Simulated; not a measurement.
# Br4Se4, r2SCAN: a self-consistent calculation at fixed positions

Program: an electronic-structure code (development build), plane waves with its own PAW datasets. The cell is a known structure type with other elements put in, at an estimated volume, with no exact symmetry. It was generated, and needn't be a real material.

## Input

Lengths are in Å, energies in eV and positions fractional. Keys for the starting density, mixing and convergence are left out.

```yaml
crystal:
  lattice:
    - [-14.24125972, -0.02990637, -0.16507212]
    - [0.0245662, -3.51728711, 2.73405114]
    - [0.03961512, 3.48617006, 2.69377851]
  atoms:
    - { symbol: Br, position: [0.848029, 0.944344, 0.047043] }
    - { symbol: Br, position: [0.169171, 0.057347, 0.93403] }
    - { symbol: Br, position: [0.668578, 0.400253, 0.59666] }
    - { symbol: Br, position: [0.338354, 0.578109, 0.474795] }
    - { symbol: Se, position: [0.959341, 0.200609, 0.41248] }
    - { symbol: Se, position: [0.046591, 0.404455, 0.183923] }
    - { symbol: Se, position: [0.543431, 0.674652, 0.923102] }
    - { symbol: Se, position: [0.451541, 0.875668, 0.662532] }
kpoints:
  mp_grid: { grid: [2, 4, 4], shift: [0.0, 0.5, 0.0] }
magnetization:
  spin_polarized: false
scf:
  occupations: { method: fermi_dirac }
  lower_state_search: "off"
hamiltonian:
  pseudopotentials: { kind: paw }
  xc: r2scan
basis:
  ecutwfc: 500
```

## Result

- Free energy: -33082.8932 eV per cell, -4135.3616 eV per atom (its zero depends on the PAW datasets)
- Energy extrapolated to zero smearing: -33082.8932 eV per cell
- Valence electrons: 92
- k-points at the start of the run: 16
- Spin: not polarised

Electrons near each atom are the smooth valence density's integral over a sphere (radii in Å: Br 1.40, Se 1.40). The spheres may overlap, only waves up to 11 Å⁻¹ are summed, and the values aren't ionic charges.

| Atom | Electrons |
|---|---|
| Br 1 | 6.08 |
| Br 2 | 6.04 |
| Br 3 | 6.02 |
| Br 4 | 6.30 |
| Se 5 | 15.49 |
| Se 6 | 15.43 |
| Se 7 | 15.20 |
| Se 8 | 15.53 |

Long-wave Fourier components of the smooth valence density, as its integral over the cell times exp(-iG·r), in electrons:

| h k l | d, Å | Re | Im |
|---|---|---|---|
| 1 0 0 | 14.238 | 0.43 | -1.24 |
| 2 0 0 | 7.119 | 38.7 | 0.52 |
| 3 0 0 | 4.746 | 0.99 | -0.91 |
| 0 1 0 | 4.314 | -2.56 | 0.39 |
| 0 0 1 | 4.266 | -0.70 | 0.84 |
| 1 -1 0 | 4.147 | -3.28 | 37.3 |
| 1 1 0 | 4.110 | 0.69 | -37.9 |
| 1 0 -1 | 4.110 | -1.64 | 35.4 |
| 1 0 1 | 4.063 | -2.03 | -32.8 |
| 2 -1 0 | 3.716 | 0.66 | 13.8 |
| 2 0 -1 | 3.694 | 0.49 | -14.2 |
| 2 1 0 | 3.663 | -6.05 | 15.9 |
| 2 0 1 | 3.625 | -1.98 | -19.5 |
| 4 0 0 | 3.560 | 12.0 | 1.22 |

This state isn't known to be the ground state.
